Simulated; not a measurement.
# Pd4Sm2Al6, a composed functional: a self-consistent calculation at fixed positions

Program: an electronic-structure code (development build), plane waves with its own PAW datasets. The cell is strained, with displaced atoms. It was generated, and needn't be a real material.

## Input

Lengths are in Å, energies in eV and positions fractional. Keys for the starting density, mixing and convergence are left out.

```yaml
crystal:
  lattice:
    - [2.630217, 4.594066, -0.013566]
    - [-2.622503, 4.589613, 0.018454]
    - [-0.049685, 0.004379, 8.238861]
  atoms:
    - { symbol: Pd, position: [0.326497, 0.328305, 0.991282], spin: 1.0 }
    - { symbol: Pd, position: [0.338341, 0.315136, 0.491203], spin: 1.0 }
    - { symbol: Pd, position: [0.671619, 0.652603, 0.009872], spin: 1.0 }
    - { symbol: Pd, position: [0.672039, 0.693328, 0.513496], spin: 1.0 }
    - { symbol: Sm, position: [0.951571, 0.033969, 0.024189], spin: 5.0 }
    - { symbol: Sm, position: [0.989151, 0.02027, 0.501566], spin: 5.0 }
    - { symbol: Al, position: [0.495184, 0.484409, 0.234623] }
    - { symbol: Al, position: [0.468194, 0.523952, 0.757343] }
    - { symbol: Al, position: [0.505434, 0.96589, 0.244513] }
    - { symbol: Al, position: [0.470452, 0.988351, 0.734839] }
    - { symbol: Al, position: [0.039777, 0.502573, 0.232207] }
    - { symbol: Al, position: [0.965388, 0.498813, 0.75741] }
kpoints:
  mp_grid: { grid: [4, 4, 3], shift: [0.0, 0.0, 0.5] }
magnetization:
  spin_polarized: true
scf:
  occupations: { method: fermi_dirac }
hamiltonian:
  pseudopotentials: { kind: paw }
  xc: { exchange: r2scan, correlation: pbe }
basis:
  ecutwfc: 500
```

## Result

- Free energy: -47704.0906 eV per cell, -3975.3409 eV per atom (its zero depends on the PAW datasets)
- Energy extrapolated to zero smearing: -47703.9525 eV per cell
- Valence electrons: 122
- k-points at the start of the run: 26
- Spin: collinear
- Total spin moment of the cell: about 11.6 μB

Electrons near each atom are the smooth valence density's integral over a sphere (radii in Å: Pd 1.40, Sm 1.40, Al 1.40). The spheres may overlap, only waves up to 11 Å⁻¹ are summed, and the values aren't ionic charges. The spin moments are the program's own, from other spheres that don't overlap.

| Atom | Electrons | Spin moment, μB |
|---|---|---|
| Pd 1 | 17.71 | 0.00 |
| Pd 2 | 17.59 | 0.01 |
| Pd 3 | 17.74 | 0.01 |
| Pd 4 | 17.66 | 0.00 |
| Sm 5 | 13.80 | 5.38 |
| Sm 6 | 13.74 | 5.42 |
| Al 7 | 2.57 | 0.00 |
| Al 8 | 2.44 | 0.00 |
| Al 9 | 2.54 | 0.00 |
| Al 10 | 2.62 | 0.00 |
| Al 11 | 2.61 | 0.00 |
| Al 12 | 2.53 | 0.00 |

Long-wave Fourier components of the smooth valence density, as its integral over the cell times exp(-iG·r), in electrons:

| h k l | d, Å | Re | Im |
|---|---|---|---|
| 0 0 1 | 8.238 | 0.44 | -1.69 |
| 1 1 0 | 4.592 | -12.5 | 0.12 |
| 1 0 0 | 4.563 | -8.57 | 4.09 |
| 0 1 0 | 4.556 | -6.27 | -4.10 |
| 0 0 2 | 4.119 | 70.4 | -5.30 |
| 1 1 1 | 4.013 | 4.16 | -2.20 |
| 1 1 -1 | 4.009 | 1.85 | 1.65 |
| 1 0 -1 | 4.008 | 0.24 | 3.51 |
| 0 1 1 | 4.006 | -5.84 | -3.52 |
| 1 0 1 | 3.975 | 0.50 | 0.47 |
| 0 1 -1 | 3.969 | -4.04 | -0.58 |
| 1 0 -2 | 3.073 | -10.9 | 5.82 |
| 0 1 2 | 3.072 | 1.97 | -6.14 |
| 1 1 2 | 3.068 | -12.9 | -1.53 |

This state isn't known to be the ground state. An open f shell has many self-consistent states, and a run often ends in a higher one.
